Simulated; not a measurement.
# LiCs2Ge6Ga, PBE: a self-consistent calculation at fixed positions

Program: an electronic-structure code (development build), plane waves with its own PAW datasets. The cell is a slab in vacuum. It was generated, and needn't be a real material.

## Input

Lengths are in Å, energies in eV and positions fractional. Keys for the starting density, mixing and convergence are left out.

```yaml
crystal:
  lattice:
    - [6.382112, 0.0, 0.0]
    - [-0.025303, 5.443666, 0.0]
    - [0.0, 0.0, 17.206091]
  atoms:
    - { symbol: Li, position: [0.404871, 0.51427, 0.319226] }
    - { symbol: Cs, position: [0.452509, 0.267684, 0.090319] }
    - { symbol: Cs, position: [0.934393, 0.740887, 0.205958] }
    - { symbol: Ge, position: [0.169825, 0.76041, 0.024481] }
    - { symbol: Ge, position: [0.428316, 0.773062, 0.224675] }
    - { symbol: Ge, position: [0.753941, 0.756588, 0.026785] }
    - { symbol: Ge, position: [0.954556, 0.243648, 0.069212] }
    - { symbol: Ge, position: [0.214371, 0.249019, 0.274261] }
    - { symbol: Ge, position: [0.621882, 0.25407, 0.268247] }
    - { symbol: Ga, position: [0.399223, 0.009597, 0.316604] }
kpoints:
  mp_grid: { grid: [3, 4, 1], shift: [0.5, 0.0, 0.0] }
magnetization:
  spin_polarized: false
scf:
  occupations: { method: fermi_dirac }
  lower_state_search: "off"
hamiltonian:
  pseudopotentials: { kind: paw }
  xc: pbe
basis:
  ecutwfc: 420
```

## Result

- Free energy: -41088.2300 eV per cell, -4108.8230 eV per atom (its zero depends on the PAW datasets)
- Energy extrapolated to zero smearing: -41088.1169 eV per cell
- Valence electrons: 118
- k-points at the start of the run: 7
- Spin: not polarised

Electrons near each atom are the smooth valence density's integral over a sphere (radii in Å: Li 1.40, Cs 1.40, Ge 1.40, Ga 1.40). The spheres may overlap, only waves up to 11 Å⁻¹ are summed, and the values aren't ionic charges.

| Atom | Electrons |
|---|---|
| Li 1 | 3.73 |
| Cs 2 | 6.76 |
| Cs 3 | 6.76 |
| Ge 4 | 12.58 |
| Ge 5 | 13.16 |
| Ge 6 | 12.60 |
| Ge 7 | 12.57 |
| Ge 8 | 13.53 |
| Ge 9 | 13.17 |
| Ga 10 | 13.39 |

Long-wave Fourier components of the smooth valence density, as its integral over the cell times exp(-iG·r), in electrons:

| h k l | d, Å | Re | Im |
|---|---|---|---|
| 0 0 1 | 17.206 | 41.5 | -78.6 |
| 0 0 2 | 8.603 | -17.9 | -15.4 |
| 1 0 0 | 6.382 | -11.0 | -11.6 |
| 1 0 1 | 5.984 | 3.96 | 26.5 |
| 1 0 -1 | 5.984 | 30.1 | -12.2 |
| 0 0 3 | 5.735 | 36.9 | 12.8 |
| 0 1 0 | 5.444 | 11.2 | -0.74 |
| 0 1 1 | 5.190 | -13.6 | 5.54 |
| 0 1 -1 | 5.190 | 9.13 | 24.2 |
| 1 0 2 | 5.126 | 38.9 | -0.14 |
| 1 0 -2 | 5.126 | 20.9 | 28.5 |
| 0 1 2 | 4.600 | 0.98 | 25.3 |
| 0 1 -2 | 4.600 | -12.2 | 13.9 |
| 0 0 4 | 4.301 | 42.7 | -42.1 |

This state isn't known to be the ground state.
